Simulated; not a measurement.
# Ni3La, HSE06: a self-consistent calculation at fixed positions

Program: an electronic-structure code (development build), plane waves with its own PAW datasets. The cell is a known structure type with other elements put in, at an estimated volume. It was generated, and needn't be a real material.

## Input

Lengths are in Å, energies in eV and positions fractional. Keys for the starting density, mixing and convergence are left out.

```yaml
crystal:
  lattice:
    - [0.0, 3.527553, 3.527553]
    - [3.527553, 0.0, 3.527553]
    - [3.527553, 3.527553, 0.0]
  atoms:
    - { symbol: Ni, position: [0.5, 0.5, 0.5] }
    - { symbol: La, position: [0.0, 0.0, 0.0] }
    - { symbol: Ni, position: [0.25, 0.25, 0.25] }
    - { symbol: Ni, position: [0.75, 0.75, 0.75] }
kpoints:
  mp_grid: { grid: [3, 3, 3], shift: [0, 0, 0] }
magnetization:
  spin_polarized: false
scf:
  occupations: { method: cold, width: 0.0226 }
hamiltonian:
  pseudopotentials: { kind: paw }
  xc: hse06
basis:
  ecutwfc: 420
```

## Result

The hybrid ran on the mesh above. Its free energy and density were then corrected to a 5×5×5 mesh, by adding the change that a PBE run showed between the two meshes.

- Free energy: -23765.3011 eV per cell, -5941.3253 eV per atom (its zero depends on the PAW datasets)
- Valence electrons: 65
- k-points at the start of the run: 4
- Spin: not polarised

Electrons near each atom are the smooth valence density's integral over a sphere (radii in Å: Ni 1.38, La 1.40). The spheres may overlap, only waves up to 11 Å⁻¹ are summed, and the values aren't ionic charges.

| Atom | Electrons |
|---|---|
| Ni 1 | 17.19 |
| La 2 | 8.18 |
| Ni 3 | 17.32 |
| Ni 4 | 17.32 |

Long-wave Fourier components of the smooth valence density, as the integral over the cell of the density times exp(-iG·r), in electrons:

| h k l | d, Å | Re | Im |
|---|---|---|---|
| 0 0 1 | 4.073 | -9.41 | 0.00 |
| 0 1 0 | 4.073 | -9.41 | 0.00 |
| 1 0 0 | 4.073 | -9.41 | 0.00 |
| 1 1 1 | 4.073 | -9.41 | 0.00 |
| 0 1 1 | 3.528 | -9.66 | 0.00 |
| 1 0 1 | 3.528 | -9.66 | 0.00 |
| 1 1 0 | 3.528 | -9.66 | 0.00 |
| 1 2 1 | 2.494 | 39.8 | 0.00 |
| 2 1 1 | 2.494 | 39.8 | 0.00 |
| 0 1 -1 | 2.494 | 39.8 | 0.00 |
| 1 0 -1 | 2.494 | 39.8 | 0.00 |
| 1 1 2 | 2.494 | 39.8 | 0.00 |
| 1 -1 0 | 2.494 | 39.8 | 0.00 |
| 0 1 2 | 2.127 | -9.30 | 0.00 |

This state isn't known to be the ground state. Spin polarisation was switched off, and a magnetic state may lie much lower.
